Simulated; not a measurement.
# F2O2Br2Pb4, a composed functional: a self-consistent calculation at fixed positions

Program: an electronic-structure code (development build), plane waves with its own PAW datasets. The cell is a known structure type with other elements put in, then strained and with its atoms displaced. It was generated, and needn't be a real material.

## Input

Lengths are in Å, energies in eV and positions fractional. Keys for the starting density, mixing and convergence are left out.

```yaml
crystal:
  lattice:
    - [-5.892185, 0.085713, -0.042704]
    - [0.085337, -5.746478, 0.0074]
    - [0.003884, 2.865137, 6.540533]
  atoms:
    - { symbol: F, position: [0.45606, 0.30099, 0.535978] }
    - { symbol: F, position: [0.514616, 0.729813, 0.490816] }
    - { symbol: O, position: [0.999867, 0.252164, 0.481236] }
    - { symbol: O, position: [0.024163, 0.768251, 0.504744] }
    - { symbol: Br, position: [0.815908, 0.240544, 0.00904] }
    - { symbol: Br, position: [0.225784, 0.758998, 0.001666] }
    - { symbol: Pb, position: [0.78112, 0.876123, 0.301553] }
    - { symbol: Pb, position: [0.246257, 0.401749, 0.302952] }
    - { symbol: Pb, position: [0.809507, 0.629491, 0.720045] }
    - { symbol: Pb, position: [0.239665, 0.125063, 0.686782] }
kpoints:
  mp_grid: { grid: [3, 4, 3], shift: [0.0, 0.5, 0.0] }
magnetization:
  spin_polarized: false
scf:
  occupations: { method: cold, width: 0.1575 }
  lower_state_search: "off"
hamiltonian:
  pseudopotentials: { kind: paw }
  xc: { exchange: { pbe: 0.2, b88: 0.8 }, correlation: pbe }
basis:
  ecutwfc: 420
```

## Result

- Free energy: -56109.9918 eV per cell, -5610.9992 eV per atom (its zero depends on the PAW datasets)
- Energy extrapolated to zero smearing: -56109.9918 eV per cell
- Valence electrons: 96
- k-points at the start of the run: 18
- Spin: not polarised

Electrons near each atom are the smooth valence density's integral over a sphere (radii in Å: F 0.96, O 0.95, Br 1.40, Pb 1.40). The spheres may overlap, only waves up to 11 Å⁻¹ are summed, and the values aren't ionic charges.

| Atom | Electrons |
|---|---|
| F 1 | 6.73 |
| F 2 | 6.69 |
| O 3 | 5.60 |
| O 4 | 5.62 |
| Br 5 | 6.07 |
| Br 6 | 6.07 |
| Pb 7 | 11.86 |
| Pb 8 | 11.89 |
| Pb 9 | 11.82 |
| Pb 10 | 11.96 |

Long-wave Fourier components of the smooth valence density, as its integral over the cell times exp(-iG·r), in electrons:

| h k l | d, Å | Re | Im |
|---|---|---|---|
| 0 0 1 | 6.544 | -27.2 | 0.35 |
| 1 0 0 | 5.890 | 8.83 | -3.49 |
| 0 1 0 | 5.264 | -2.63 | 1.74 |
| 0 1 -1 | 5.256 | 0.43 | 0.26 |
| 1 0 -1 | 4.409 | 1.92 | 3.27 |
| 1 0 1 | 4.347 | 3.07 | 4.29 |
| 1 -1 0 | 3.990 | 20.7 | 0.39 |
| 1 -1 1 | 3.963 | 8.81 | -1.11 |
| 1 1 -1 | 3.881 | -8.02 | 1.92 |
| 1 1 0 | 3.863 | -15.4 | 3.43 |
| 0 1 1 | 3.478 | 2.78 | 0.79 |
| 0 1 -2 | 3.470 | 4.90 | 0.62 |
| 0 0 2 | 3.272 | 0.76 | -0.33 |
| 1 -1 -1 | 3.034 | -38.9 | 0.33 |

This state isn't known to be the ground state.
